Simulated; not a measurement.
# Cd2Cr4O8, PBE +U: a self-consistent calculation at fixed positions

Program: an electronic-structure code (development build), plane waves with its own PAW datasets. The cell matches entry 9012052 of the Crystallography Open Database, at 0.974 times its volume per atom.

## Input

Lengths are in Å, energies in eV and positions fractional. Keys for the starting density, mixing and convergence are left out.

```yaml
crystal:
  lattice:
    - [0.0, 4.25997222, 4.25997222]
    - [4.25997222, 0.0, 4.25997222]
    - [4.25997222, 4.25997222, 0.0]
  atoms:
    - { symbol: Cd, position: [0.0, 0.0, 0.0] }
    - { symbol: Cd, position: [0.25, 0.25, 0.25] }
    - { symbol: Cr, position: [0.625, 0.625, 0.625] }
    - { symbol: Cr, position: [0.125, 0.625, 0.625] }
    - { symbol: Cr, position: [0.625, 0.625, 0.125] }
    - { symbol: Cr, position: [0.625, 0.125, 0.625] }
    - { symbol: O, position: [0.3896, 0.3896, 0.3896] }
    - { symbol: O, position: [0.4188, 0.8604, 0.8604] }
    - { symbol: O, position: [0.3896, 0.3896, 0.8312] }
    - { symbol: O, position: [0.8604, 0.4188, 0.8604] }
    - { symbol: O, position: [0.8312, 0.3896, 0.3896] }
    - { symbol: O, position: [0.8604, 0.8604, 0.8604] }
    - { symbol: O, position: [0.3896, 0.8312, 0.3896] }
    - { symbol: O, position: [0.8604, 0.8604, 0.4188] }
kpoints:
  mp_grid: { grid: [4, 4, 4], shift: [0.0, 0.0, 0.0] }
magnetization:
  spin_polarized: true
scf:
  occupations: { method: fermi_dirac, width: 0.0944 }
hamiltonian:
  pseudopotentials: { kind: paw }
  xc: pbe
  hubbard:
    projectors: all-electron-ortho-atomic
    sites: [{ species: Cr, l: d, u: 7.44, j: 0.41 }]
basis:
  ecutwfc: 420
```

## Result

- Free energy: -34548.9822 eV per cell, -2467.7844 eV per atom (its zero depends on the PAW datasets)
- Energy extrapolated to zero smearing: -34548.9822 eV per cell
- Valence electrons: 144
- k-points at the start of the run: 8
- Spin: collinear
- Total spin moment of the cell: about 12.0 μB

Electrons near each atom are the smooth valence density's integral over a sphere (radii in Å: Cd 1.40, Cr 1.40, O 0.95). The spheres may overlap, only waves up to 11 Å⁻¹ are summed, and the values aren't ionic charges. The spin moments are the program's own, from other spheres that don't overlap.

| Atom | Electrons | Spin moment, μB |
|---|---|---|
| Cd 1 | 19.16 | 0.00 |
| Cd 2 | 19.16 | 0.00 |
| Cr 3 | 13.87 | 2.54 |
| Cr 4 | 13.87 | 2.54 |
| Cr 5 | 13.87 | 2.54 |
| Cr 6 | 13.87 | 2.54 |
| O 7 | 5.79 | -0.05 |
| O 8 | 5.79 | -0.05 |
| O 9 | 5.79 | -0.05 |
| O 10 | 5.79 | -0.05 |
| O 11 | 5.79 | -0.05 |
| O 12 | 5.79 | -0.05 |
| O 13 | 5.79 | -0.05 |
| O 14 | 5.79 | -0.05 |

Long-wave Fourier components of the smooth valence density, as its integral over the cell times exp(-iG·r), in electrons:

| h k l | d, Å | Re | Im |
|---|---|---|---|
| 0 0 1 | 4.919 | -3.77 | 3.77 |
| 0 1 0 | 4.919 | -3.77 | 3.77 |
| 1 0 0 | 4.919 | -3.77 | 3.77 |
| 1 1 1 | 4.919 | -3.77 | -3.77 |
| 0 1 -1 | 3.012 | 28.2 | 0.00 |
| 1 0 -1 | 3.012 | 28.2 | 0.00 |
| 1 1 2 | 3.012 | 28.2 | 0.00 |
| 1 2 1 | 3.012 | 28.2 | 0.00 |
| 1 -1 0 | 3.012 | 28.2 | 0.00 |
| 2 1 1 | 3.012 | 28.2 | 0.00 |
| 0 1 2 | 2.569 | 22.7 | 22.7 |
| 0 2 1 | 2.569 | 22.7 | 22.7 |
| 1 0 2 | 2.569 | 22.7 | 22.7 |
| 1 1 -1 | 2.569 | 22.7 | -22.7 |

This state isn't known to be the ground state.
